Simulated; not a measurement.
# Bi3F6, r2SCAN: a self-consistent calculation at fixed positions

Program: an electronic-structure code (development build), plane waves with its own PAW datasets. The cell is a known structure type with other elements put in, at an estimated volume, with no exact symmetry. It was generated, and needn't be a real material.

## Input

Lengths are in Å, energies in eV and positions fractional. Keys for the starting density, mixing and convergence are left out.

```yaml
crystal:
  lattice:
    - [5.93525302, 0.04860444, 0.10372407]
    - [-2.92553427, 4.98779247, 0.06460512]
    - [0.11472056, 0.14874287, 6.36160008]
  atoms:
    - { symbol: Bi, position: [0.451375, 0.010092, 0.347701] }
    - { symbol: Bi, position: [0.002396, 0.470858, 0.6769] }
    - { symbol: Bi, position: [0.540204, 0.541982, 0.005553] }
    - { symbol: F, position: [0.417262, 0.279915, 0.210866] }
    - { symbol: F, position: [0.736958, 0.12431, 0.559301] }
    - { symbol: F, position: [0.832579, 0.580471, 0.859842] }
    - { symbol: F, position: [0.222848, 0.403521, 0.794915] }
    - { symbol: F, position: [0.168441, 0.734763, 0.454029] }
    - { symbol: F, position: [0.605168, 0.876179, 0.129158] }
kpoints:
  mp_grid: { grid: [4, 4, 3], shift: [0.5, 0.0, 0.5] }
magnetization:
  spin_polarized: false
scf:
  occupations: { method: fermi_dirac }
  lower_state_search: "off"
hamiltonian:
  pseudopotentials: { kind: paw }
  xc: r2scan
basis:
  ecutwfc: 500
```

## Result

- Free energy: -42069.9164 eV per cell, -4674.4352 eV per atom (its zero depends on the PAW datasets)
- Energy extrapolated to zero smearing: -42069.8438 eV per cell
- Valence electrons: 87
- k-points at the start of the run: 24
- Spin: not polarised

Electrons near each atom are the smooth valence density's integral over a sphere (radii in Å: Bi 1.40, F 0.96). The spheres may overlap, only waves up to 11 Å⁻¹ are summed, and the values aren't ionic charges.

| Atom | Electrons |
|---|---|
| Bi 1 | 13.94 |
| Bi 2 | 14.20 |
| Bi 3 | 13.76 |
| F 4 | 7.05 |
| F 5 | 6.85 |
| F 6 | 7.05 |
| F 7 | 7.01 |
| F 8 | 7.10 |
| F 9 | 6.89 |

Long-wave Fourier components of the smooth valence density, as its integral over the cell times exp(-iG·r), in electrons:

| h k l | d, Å | Re | Im |
|---|---|---|---|
| 0 0 1 | 6.354 | -0.50 | 1.31 |
| 1 0 0 | 5.138 | -14.4 | 0.13 |
| 1 -1 0 | 5.070 | -15.2 | 0.66 |
| 0 1 0 | 5.008 | -14.2 | -0.31 |
| 1 0 1 | 4.105 | -17.9 | 35.3 |
| 0 1 1 | 4.024 | -13.6 | -21.2 |
| 1 -1 1 | 3.975 | 22.7 | -1.69 |
| 1 -1 -1 | 3.950 | 37.7 | 3.14 |
| 1 0 -1 | 3.894 | -8.90 | -20.4 |
| 0 1 -1 | 3.848 | -19.1 | 29.7 |
| 0 0 2 | 3.177 | -1.73 | 0.03 |
| 2 -1 0 | 2.966 | -14.6 | 0.12 |
| 1 1 0 | 2.929 | -16.0 | 5.85 |
| 1 -2 0 | 2.890 | -14.8 | 7.11 |

This state isn't known to be the ground state.
